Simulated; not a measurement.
# Si4Ni4Ca2, r2SCAN: a self-consistent calculation at fixed positions

Program: an electronic-structure code (development build), plane waves with its own PAW datasets. The cell is a known structure type with other elements put in, at an estimated volume. It was generated, and needn't be a real material.

## Input

Lengths are in Å, energies in eV and positions fractional. Keys for the starting density, mixing and convergence are left out.

```yaml
crystal:
  lattice:
    - [0.0, 4.868028, 3.090569]
    - [0.0, -4.868028, 3.090569]
    - [5.641064, 0.0, -3.090569]
  atoms:
    - { symbol: Si, position: [0.3202, 0.6798, 0.0] }
    - { symbol: Si, position: [0.6798, 0.3202, 0.0] }
    - { symbol: Si, position: [0.4298, 0.5702, 0.5] }
    - { symbol: Si, position: [0.0702, 0.9298, 0.5] }
    - { symbol: Ni, position: [0.371, 0.371, 0.742] }
    - { symbol: Ni, position: [0.629, 0.629, 0.258] }
    - { symbol: Ni, position: [0.379, 0.879, 0.758] }
    - { symbol: Ni, position: [0.121, 0.621, 0.242] }
    - { symbol: Ca, position: [0.0, 0.0, 0.0] }
    - { symbol: Ca, position: [0.75, 0.25, 0.5] }
kpoints:
  mp_grid: { grid: [4, 4, 3], shift: [0.5, 0.5, 0.5] }
magnetization:
  spin_polarized: false
scf:
  occupations: { method: fermi_dirac }
  lower_state_search: "off"
hamiltonian:
  pseudopotentials: { kind: paw }
  xc: r2scan
basis:
  ecutwfc: 500
```

## Result

- Free energy: -29586.1120 eV per cell, -2958.6112 eV per atom (its zero depends on the PAW datasets)
- Energy extrapolated to zero smearing: -29586.0271 eV per cell
- Valence electrons: 108
- k-points at the start of the run: 16
- Spin: not polarised

Electrons near each atom are the smooth valence density's integral over a sphere (radii in Å: Si 1.40, Ni 1.38, Ca 1.40). The spheres may overlap, only waves up to 11 Å⁻¹ are summed, and the values aren't ionic charges.

| Atom | Electrons |
|---|---|
| Si 1 | 3.75 |
| Si 2 | 3.75 |
| Si 3 | 3.75 |
| Si 4 | 3.75 |
| Ni 5 | 18.12 |
| Ni 6 | 18.12 |
| Ni 7 | 18.12 |
| Ni 8 | 18.12 |
| Ca 9 | 8.37 |
| Ca 10 | 8.37 |

Long-wave Fourier components of the smooth valence density, as its integral over the cell times exp(-iG·r), in electrons:

| h k l | d, Å | Re | Im |
|---|---|---|---|
| 0 1 0 | 4.736 | -16.6 | 16.6 |
| 0 1 -1 | 4.736 | -16.6 | -16.6 |
| 1 0 0 | 4.736 | -16.6 | -16.6 |
| 1 0 -1 | 4.736 | -16.6 | 16.6 |
| 1 -1 1 | 3.686 | 5.55 | 0.00 |
| 1 -1 -1 | 3.686 | 5.55 | 0.00 |
| 0 1 1 | 3.051 | 25.7 | 25.7 |
| 0 1 -2 | 3.051 | 25.7 | -25.7 |
| 1 0 1 | 3.051 | 25.7 | -25.7 |
| 1 0 -2 | 3.051 | 25.7 | 25.7 |
| 0 0 2 | 2.821 | -38.4 | 0.00 |
| 1 -2 0 | 2.784 | -11.3 | 11.3 |
| 1 -2 1 | 2.784 | -11.3 | -11.3 |
| 2 -1 0 | 2.784 | -11.3 | 11.3 |

This state isn't known to be the ground state.
